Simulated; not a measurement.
# Li2GeSiS4, r2SCAN: a self-consistent calculation at fixed positions

Program: an electronic-structure code (development build), plane waves with its own PAW datasets. The cell is a known structure type with other elements put in, then strained and with its atoms displaced. It was generated, and needn't be a real material.

## Input

Lengths are in Å, energies in eV and positions fractional. Keys for the starting density, mixing and convergence are left out.

```yaml
crystal:
  lattice:
    - [-3.140385, 3.086441, 3.750073]
    - [3.048764, -3.069701, 3.659529]
    - [3.10174, 3.031057, -3.736086]
  atoms:
    - { symbol: Li, position: [0.726466, 0.245605, 0.522445] }
    - { symbol: Li, position: [0.249937, 0.768337, 0.520221] }
    - { symbol: Ge, position: [0.465867, 0.495478, 0.950768] }
    - { symbol: Si, position: [0.999427, 0.006411, 0.969899] }
    - { symbol: S, position: [0.310133, 0.384145, 0.388631] }
    - { symbol: S, position: [0.683264, 0.059409, 0.02151] }
    - { symbol: S, position: [0.932781, 0.986866, 0.591724] }
    - { symbol: S, position: [0.013034, 0.643182, 0.922827] }
kpoints:
  mp_grid: { grid: [4, 4, 4], shift: [0.0, 0.5, 0.0] }
magnetization:
  spin_polarized: false
scf:
  occupations: { method: fermi_dirac, width: 0.0694 }
  lower_state_search: "off"
hamiltonian:
  pseudopotentials: { kind: paw }
  xc: r2scan
basis:
  ecutwfc: 500
```

## Result

- Free energy: -8980.7117 eV per cell, -1122.5890 eV per atom (its zero depends on the PAW datasets)
- Energy extrapolated to zero smearing: -8980.7117 eV per cell
- Valence electrons: 48
- k-points at the start of the run: 32
- Spin: not polarised

Electrons near each atom are the smooth valence density's integral over a sphere (radii in Å: Li 1.40, Ge 1.40, Si 1.40, S 1.32). The spheres may overlap, only waves up to 11 Å⁻¹ are summed, and the values aren't ionic charges.

| Atom | Electrons |
|---|---|
| Li 1 | 3.47 |
| Li 2 | 3.05 |
| Ge 3 | 12.28 |
| Si 4 | 4.84 |
| S 5 | 5.56 |
| S 6 | 5.56 |
| S 7 | 5.64 |
| S 8 | 5.62 |

Long-wave Fourier components of the smooth valence density, as its integral over the cell times exp(-iG·r), in electrons:

| h k l | d, Å | Re | Im |
|---|---|---|---|
| 1 0 -1 | 4.790 | -6.04 | 0.50 |
| 1 0 0 | 4.727 | -4.36 | -1.04 |
| 0 1 -1 | 4.707 | -4.83 | 3.35 |
| 0 1 0 | 4.675 | -6.57 | -1.15 |
| 1 -1 0 | 4.364 | 10.5 | 4.80 |
| 0 0 1 | 4.310 | 9.36 | 5.37 |
| 1 1 -1 | 3.704 | 4.13 | -1.11 |
| 1 -1 -1 | 3.074 | 5.01 | -1.20 |
| 1 -1 1 | 3.058 | 7.06 | 2.37 |
| 2 0 -1 | 2.853 | 14.1 | -6.42 |
| 1 1 -2 | 2.829 | 14.9 | 5.51 |
| 0 2 -1 | 2.796 | 10.2 | -8.68 |
| 1 1 0 | 2.789 | 13.2 | 9.86 |
| 2 -1 -1 | 2.608 | -10.1 | -3.85 |

This state isn't known to be the ground state.
